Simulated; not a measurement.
# Zn5Sm, a composed functional: a self-consistent calculation at fixed positions

Program: an electronic-structure code (development build), plane waves with its own PAW datasets. The cell matches entry 1527434 of the Crystallography Open Database, at 1.028 times its volume per atom.

## Input

Lengths are in Å, energies in eV and positions fractional. Keys for the starting density, mixing and convergence are left out.

```yaml
crystal:
  lattice:
    - [5.406651, 0.0, 0.0]
    - [-2.703326, 4.682299, 0.0]
    - [0.0, 0.0, 4.307558]
  atoms:
    - { symbol: Zn, position: [0.5, 0.0, 0.5] }
    - { symbol: Zn, position: [0.5, 0.5, 0.5] }
    - { symbol: Zn, position: [0.0, 0.5, 0.5] }
    - { symbol: Sm, position: [0.0, 0.0, 0.0] }
    - { symbol: Zn, position: [0.3333, 0.6667, 0.0] }
    - { symbol: Zn, position: [0.6666, 0.3333, 0.0] }
kpoints:
  mp_grid: { grid: [4, 4, 4], shift: [0.0, 0.0, 0.5] }
magnetization:
  spin_polarized: false
scf:
  occupations: { method: fermi_dirac }
  lower_state_search: "off"
hamiltonian:
  pseudopotentials: { kind: paw }
  xc: { exchange: { b88: 0.55, rpw86: 0.45 }, correlation: pbesol }
basis:
  ecutwfc: 420
```

## Result

- Free energy: -25010.9574 eV per cell, -4168.4929 eV per atom (its zero depends on the PAW datasets)
- Energy extrapolated to zero smearing: -25010.6388 eV per cell
- Valence electrons: 76
- k-points at the start of the run: 14
- Spin: not polarised

Electrons near each atom are the smooth valence density's integral over a sphere (radii in Å: Zn 1.40, Sm 1.40). The spheres may overlap, only waves up to 11 Å⁻¹ are summed, and the values aren't ionic charges.

| Atom | Electrons |
|---|---|
| Zn 1 | 11.37 |
| Zn 2 | 11.37 |
| Zn 3 | 11.37 |
| Sm 4 | 13.64 |
| Zn 5 | 11.39 |
| Zn 6 | 11.39 |

Long-wave Fourier components of the smooth valence density, as its integral over the cell times exp(-iG·r), in electrons:

| h k l | d, Å | Re | Im |
|---|---|---|---|
| 0 1 0 | 4.682 | -8.39 | 0.00 |
| 1 0 0 | 4.682 | -8.40 | 0.00 |
| 1 -1 0 | 4.682 | -8.40 | 0.00 |
| 0 0 1 | 4.308 | 1.47 | 0.00 |
| 0 1 1 | 3.170 | 9.08 | 0.00 |
| 0 1 -1 | 3.170 | 9.08 | 0.00 |
| 1 0 1 | 3.170 | 9.08 | 0.00 |
| 1 0 -1 | 3.170 | 9.08 | 0.00 |
| 1 -1 1 | 3.170 | 9.08 | 0.00 |
| 1 -1 -1 | 3.170 | 9.08 | 0.00 |
| 1 1 0 | 2.703 | 15.6 | 0.01 |
| 1 -2 0 | 2.703 | 15.6 | 0.01 |
| 2 -1 0 | 2.703 | 15.6 | 0.01 |
| 0 2 0 | 2.341 | 20.9 | 0.00 |

This state isn't known to be the ground state.
